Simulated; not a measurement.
# Ni, r2SCAN: a self-consistent calculation at fixed positions

Program: an electronic-structure code (development build), plane waves with its own PAW datasets. The cell is a known structure type with other elements put in, at an estimated volume. It was generated, and needn't be a real material.

## Input

Lengths are in Å, energies in eV and positions fractional. Keys for the starting density, mixing and convergence are left out.

```yaml
crystal:
  lattice:
    - [0.0, 1.704724, 1.704724]
    - [1.704724, 0.0, 1.704724]
    - [1.704724, 1.704724, 0.0]
  atoms:
    - { symbol: Ni, position: [0.0, 0.0, 0.0] }
kpoints:
  mp_grid: { grid: [9, 9, 9], shift: [0.0, 0.0, 0.0] }
magnetization:
  spin_polarized: false
scf:
  occupations: { method: cold, width: 0.0173 }
  lower_state_search: "off"
hamiltonian:
  pseudopotentials: { kind: paw }
  xc: r2scan
basis:
  ecutwfc: 500
```

## Result

- Free energy: -5845.1649 eV per cell, -5845.1649 eV per atom (its zero depends on the PAW datasets)
- Energy extrapolated to zero smearing: -5845.1650 eV per cell
- Valence electrons: 18
- k-points at the start of the run: 35
- Spin: not polarised

Electrons near each atom are the smooth valence density's integral over a sphere (radii in Å: Ni 1.38). The spheres may overlap, only waves up to 11 Å⁻¹ are summed, and the values aren't ionic charges.

| Atom | Electrons |
|---|---|
| Ni 1 | 18.24 |

Long-wave Fourier components of the smooth valence density, as its integral over the cell times exp(-iG·r), in electrons:

| h k l | d, Å | Re | Im |
|---|---|---|---|
| 0 1 0 | 1.968 | 10.3 | 0.00 |
| 1 0 0 | 1.968 | 10.3 | 0.00 |
| 1 1 1 | 1.968 | 10.3 | 0.00 |
| 0 0 1 | 1.968 | 10.3 | 0.00 |
| 1 1 0 | 1.705 | 9.03 | 0.00 |
| 0 1 1 | 1.705 | 9.03 | 0.00 |
| 1 0 1 | 1.705 | 9.03 | 0.00 |
| 1 2 1 | 1.205 | 5.67 | 0.00 |
| 1 -1 0 | 1.205 | 5.67 | 0.00 |
| 2 1 1 | 1.205 | 5.67 | 0.00 |
| 0 1 -1 | 1.205 | 5.67 | 0.00 |
| 1 0 -1 | 1.205 | 5.67 | 0.00 |
| 1 1 2 | 1.205 | 5.67 | 0.00 |
| 1 2 0 | 1.028 | 4.12 | 0.00 |

This state isn't known to be the ground state.
